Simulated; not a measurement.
# Zr2Ti2As2, PBE +U with spin-orbit coupling: a self-consistent calculation at fixed positions

Program: an electronic-structure code (development build), plane waves with its own PAW datasets. The cell is strained, with displaced atoms. It was generated, and needn't be a real material.

## Input

Lengths are in Å, energies in eV and positions fractional. Keys for the starting density, mixing and convergence are left out.

```yaml
crystal:
  lattice:
    - [-0.027022, 3.843227, -0.013267]
    - [3.891402, -0.027022, 0.005874]
    - [1.920728, 1.933992, -7.513979]
  atoms:
    - { symbol: Zr, position: [0.335383, 0.345407, 0.360116] }
    - { symbol: Zr, position: [0.69355, 0.681446, 0.63187] }
    - { symbol: Ti, position: [0.486127, 0.012067, 0.993864], spin: 1, spin_axis: [-0.78371, -0.33377, -0.52383] }
    - { symbol: Ti, position: [0.058364, 0.482458, 5.2e-05], spin: 1, spin_axis: [0.45713, 0.68375, -0.56878] }
    - { symbol: As, position: [0.116272, 0.141972, 0.749389] }
    - { symbol: As, position: [0.839743, 0.903059, 0.246246] }
kpoints:
  mp_grid: { grid: [5, 5, 3], shift: [0.0, 0.0, 0.0] }
magnetization:
  noncollinear: true
  spin_orbit: true
scf:
  occupations: { method: gaussian, width: 0.0292 }
hamiltonian:
  pseudopotentials: { kind: paw_fr }
  xc: pbe
  hubbard:
    projectors: all-electron-ortho-atomic
    sites: [{ species: Ti, l: d, u_eff: 1.56 }]
basis:
  ecutwfc: 420
```

## Result

- Free energy: -23083.3950 eV per cell, -3847.2325 eV per atom (its zero depends on the PAW datasets)
- Energy extrapolated to zero smearing: -23083.3946 eV per cell
- Valence electrons: 78
- k-points at the start of the run: 75
- Spin: spinor wavefunctions
- Total spin moment of the cell: about (0.1, 0.1, -0.1) μB

Electrons near each atom are the smooth valence density's integral over a sphere (radii in Å: Zr 1.40, Ti 1.40, As 1.40). The spheres may overlap, only waves up to 11 Å⁻¹ are summed, and the values aren't ionic charges. The spin moments are the program's own, under a smooth weight round each atom that overlaps its neighbours', so an atom can show some of a neighbour's spin and they needn't add up to the total.

| Atom | Electrons | Spin moment (x, y, z), μB |
|---|---|---|
| Zr 1 | 9.98 | 0.00, -0.01, 0.01 |
| Zr 2 | 9.96 | 0.00, -0.01, 0.01 |
| Ti 3 | 11.12 | -0.10, -0.18, 0.20 |
| Ti 4 | 11.09 | 0.15, 0.24, -0.28 |
| As 5 | 14.37 | 0.00, 0.00, 0.00 |
| As 6 | 14.39 | 0.00, 0.00, 0.00 |

Eigenvalues of the Hubbard occupation matrices (spin and orbital together):

- Ti 3 3d: 0.21 0.22 0.23 0.23 0.25 0.25 0.29 0.33 0.35 0.70
- Ti 4 3d: 0.19 0.20 0.21 0.22 0.23 0.28 0.31 0.33 0.35 0.70

Long-wave Fourier components of the smooth valence density, as its integral over the cell times exp(-iG·r), in electrons:

| h k l | d, Å | Re | Im |
|---|---|---|---|
| 0 0 1 | 7.510 | 8.32 | 0.07 |
| 0 1 0 | 3.769 | 9.21 | -3.37 |
| 0 1 1 | 3.764 | 10.7 | -3.00 |
| 0 0 2 | 3.755 | -7.70 | -0.07 |
| 1 0 1 | 3.729 | 10.9 | -1.10 |
| 1 0 0 | 3.717 | 7.59 | -1.20 |
| 0 1 -1 | 3.077 | -1.91 | -0.86 |
| 0 1 2 | 3.068 | -3.36 | 0.46 |
| 1 0 2 | 3.059 | -1.69 | -6.52 |
| 1 0 -1 | 3.038 | -4.39 | -6.30 |
| 1 -1 0 | 2.753 | 16.1 | 7.16 |
| 1 1 1 | 2.715 | 15.8 | -0.04 |
| 1 -1 1 | 2.591 | -15.5 | 2.24 |
| 1 -1 -1 | 2.579 | -20.6 | 1.86 |

This state isn't known to be the ground state.
